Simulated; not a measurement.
# Sn2Cd2B4, r2SCAN: a self-consistent calculation at fixed positions

Program: an electronic-structure code (development build), plane waves with its own PAW datasets. The cell is a known structure type with other elements put in, then strained and with its atoms displaced. It was generated, and needn't be a real material.

## Input

Lengths are in Å, energies in eV and positions fractional. Keys for the starting density, mixing and convergence are left out.

```yaml
crystal:
  lattice:
    - [-0.058042, 5.428363, 0.050972]
    - [5.348554, -0.058042, -0.046798]
    - [2.689154, 2.637346, -5.060795]
  atoms:
    - { symbol: Sn, position: [0.458897, 0.512811, 0.030188] }
    - { symbol: Sn, position: [0.274045, 0.737403, 0.504115] }
    - { symbol: Cd, position: [0.006318, 0.030422, 0.970634] }
    - { symbol: Cd, position: [0.701896, 0.253306, 0.52408] }
    - { symbol: B, position: [0.367904, 0.413571, 0.742955] }
    - { symbol: B, position: [0.568971, 0.107841, 0.276739] }
    - { symbol: B, position: [0.870016, 0.827501, 0.754166] }
    - { symbol: B, position: [0.067002, 0.599318, 0.349901] }
kpoints:
  mp_grid: { grid: [4, 4, 4], shift: [0.5, 0.0, 0.5] }
magnetization:
  spin_polarized: false
scf:
  occupations: { method: fermi_dirac, width: 0.029 }
  lower_state_search: "off"
hamiltonian:
  pseudopotentials: { kind: paw }
  xc: r2scan
basis:
  ecutwfc: 500
```

## Result

- Free energy: -29228.8973 eV per cell, -3653.6122 eV per atom (its zero depends on the PAW datasets)
- Energy extrapolated to zero smearing: -29228.8924 eV per cell
- Valence electrons: 80
- k-points at the start of the run: 32
- Spin: not polarised

Electrons near each atom are the smooth valence density's integral over a sphere (radii in Å: Sn 1.40, Cd 1.40, B 1.15). The spheres may overlap, only waves up to 11 Å⁻¹ are summed, and the values aren't ionic charges.

| Atom | Electrons |
|---|---|
| Sn 1 | 12.41 |
| Sn 2 | 12.97 |
| Cd 3 | 18.78 |
| Cd 4 | 18.95 |
| B 5 | 2.88 |
| B 6 | 2.68 |
| B 7 | 2.48 |
| B 8 | 2.61 |

Long-wave Fourier components of the smooth valence density, as its integral over the cell times exp(-iG·r), in electrons:

| h k l | d, Å | Re | Im |
|---|---|---|---|
| 0 0 1 | 5.062 | -2.10 | 4.35 |
| 1 0 0 | 4.820 | -0.47 | 1.72 |
| 0 1 1 | 4.762 | 9.42 | 6.80 |
| 1 0 1 | 4.746 | 9.66 | -3.34 |
| 0 1 0 | 4.695 | 3.40 | -7.53 |
| 1 -1 0 | 3.850 | 0.28 | 2.11 |
| 1 1 1 | 3.769 | 0.12 | -1.75 |
| 1 -1 -1 | 3.103 | 43.0 | 3.21 |
| 1 -1 1 | 3.027 | 42.5 | 11.2 |
| 1 1 0 | 3.024 | 40.8 | 6.54 |
| 1 1 2 | 3.022 | 42.5 | -6.17 |
| 1 0 -1 | 2.890 | 11.8 | -10.1 |
| 0 1 2 | 2.876 | 0.79 | 0.99 |
| 1 0 2 | 2.842 | 3.83 | 11.0 |

This state isn't known to be the ground state.
